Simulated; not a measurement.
# PbF3Cs, PBE: a self-consistent calculation at fixed positions

Program: an electronic-structure code (development build), plane waves with its own PAW datasets. The cell is strained, with displaced atoms. It was generated, and needn't be a real material.

## Input

Lengths are in Å, energies in eV and positions fractional. Keys for the starting density, mixing and convergence are left out.

```yaml
crystal:
  lattice:
    - [4.87502, 0.011683, -0.006679]
    - [0.011683, 4.894084, -0.020491]
    - [-0.006679, -0.020491, 4.832227]
  atoms:
    - { symbol: Pb, position: [0.00754, 0.006951, 0.016266] }
    - { symbol: F, position: [0.498626, 0.979654, 0.011724] }
    - { symbol: F, position: [0.989963, 0.497593, 0.985092] }
    - { symbol: F, position: [0.986618, 0.974252, 0.496229] }
    - { symbol: Cs, position: [0.506497, 0.50327, 0.490072] }
kpoints:
  mp_grid: { grid: [4, 4, 4], shift: [0.0, 0.0, 0.5] }
magnetization:
  spin_polarized: false
scf:
  occupations: { method: fermi_dirac }
  lower_state_search: "off"
hamiltonian:
  pseudopotentials: { kind: paw }
  xc: pbe
basis:
  ecutwfc: 420
```

## Result

- Free energy: -20006.4575 eV per cell, -4001.2915 eV per atom (its zero depends on the PAW datasets)
- Energy extrapolated to zero smearing: -20006.4575 eV per cell
- Valence electrons: 44
- k-points at the start of the run: 32
- Spin: not polarised

Electrons near each atom are the smooth valence density's integral over a sphere (radii in Å: Pb 1.40, F 0.96, Cs 1.40). The spheres may overlap, only waves up to 11 Å⁻¹ are summed, and the values aren't ionic charges.

| Atom | Electrons |
|---|---|
| Pb 1 | 11.82 |
| F 2 | 6.66 |
| F 3 | 6.66 |
| F 4 | 6.67 |
| Cs 5 | 6.68 |

Long-wave Fourier components of the smooth valence density, as the integral over the cell of the density times exp(-iG·r), in electrons:

| h k l | d, Å | Re | Im |
|---|---|---|---|
| 0 1 0 | 4.894 | 11.2 | 1.46 |
| 1 0 0 | 4.875 | 11.3 | 0.65 |
| 0 0 1 | 4.832 | 11.3 | -1.42 |
| 1 1 0 | 3.462 | 6.25 | -0.83 |
| 0 1 -1 | 3.453 | 6.30 | 1.00 |
| 1 -1 0 | 3.446 | 6.37 | -0.14 |
| 1 0 -1 | 3.437 | 6.32 | -0.97 |
| 1 0 1 | 3.427 | 6.18 | -0.48 |
| 0 1 1 | 3.424 | 6.33 | -2.47 |
| 1 1 -1 | 2.825 | -11.4 | -1.83 |
| 1 -1 1 | 2.811 | -11.5 | -0.28 |
| 1 1 1 | 2.804 | -11.4 | -4.01 |
| 1 -1 -1 | 2.800 | -11.5 | 1.92 |
| 0 2 0 | 2.447 | 21.7 | 2.30 |

This state isn't known to be the ground state.
